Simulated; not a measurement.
# F4Mo2, HSE06: a self-consistent calculation at fixed positions

Program: an electronic-structure code (development build), plane waves with its own PAW datasets. The cell is a known structure type with other elements put in, at an estimated volume. It was generated, and needn't be a real material.

## Input

Lengths are in Å, energies in eV and positions fractional. Keys for the starting density, mixing and convergence are left out.

```yaml
crystal:
  lattice:
    - [5.1948203, 0.0, 0.0]
    - [0.0, 5.1948203, 0.0]
    - [0.0, 0.0, 3.01531704]
  atoms:
    - { symbol: F, position: [0.3018, 0.3018, 0.0] }
    - { symbol: F, position: [0.1982, 0.8018, 0.5] }
    - { symbol: F, position: [0.6982, 0.6982, 0.0] }
    - { symbol: F, position: [0.8018, 0.1982, 0.5] }
    - { symbol: Mo, position: [0.0, 0.0, 0.0], spin: 2.0 }
    - { symbol: Mo, position: [0.5, 0.5, 0.5], spin: -2.0 }
kpoints:
  mp_grid: { grid: [4, 4, 6], shift: [0, 0, 0] }
magnetization:
  spin_polarized: true
scf:
  occupations: { method: gaussian, width: 0.0134 }
hamiltonian:
  pseudopotentials: { kind: paw }
  xc: hse06
basis:
  ecutwfc: 420
```

## Result

- Free energy: -13145.6985 eV per cell, -2190.9498 eV per atom (its zero depends on the PAW datasets)
- Energy extrapolated to zero smearing: -13145.6985 eV per cell
- Valence electrons: 56
- k-points at the start of the run: 28
- Spin: collinear
- Total spin moment of the cell: about 0.0 μB

Electrons near each atom are the smooth valence density's integral over a sphere (radii in Å: F 0.96, Mo 1.40). The spheres may overlap, only waves up to 11 Å⁻¹ are summed, and the values aren't ionic charges. The spin moments are the program's own, from other spheres that don't overlap.

| Atom | Electrons | Spin moment, μB |
|---|---|---|
| F 1 | 6.81 | -0.02 |
| F 2 | 6.81 | 0.02 |
| F 3 | 6.81 | -0.02 |
| F 4 | 6.81 | 0.02 |
| Mo 5 | 12.68 | 1.21 |
| Mo 6 | 12.68 | -1.21 |

Long-wave Fourier components of the smooth valence density, as its integral over the cell times exp(-iG·r), in electrons:

| h k l | d, Å | Re | Im |
|---|---|---|---|
| 1 1 0 | 3.673 | 20.9 | 0.00 |
| 1 -1 0 | 3.673 | 20.9 | 0.00 |
| 0 1 1 | 2.608 | 6.72 | 0.00 |
| 0 1 -1 | 2.608 | 6.72 | 0.00 |
| 1 0 1 | 2.608 | 6.64 | 0.00 |
| 1 0 -1 | 2.608 | 6.80 | 0.00 |
| 0 2 0 | 2.597 | -2.57 | 0.00 |
| 2 0 0 | 2.597 | -2.56 | 0.00 |
| 1 1 1 | 2.331 | -16.6 | 0.00 |
| 1 1 -1 | 2.331 | -16.4 | 0.00 |
| 1 -1 1 | 2.331 | 16.6 | 0.00 |
| 1 -1 -1 | 2.331 | 16.4 | 0.00 |
| 1 2 0 | 2.323 | 10.5 | 0.00 |
| 1 -2 0 | 2.323 | -10.5 | 0.00 |

This state isn't known to be the ground state.
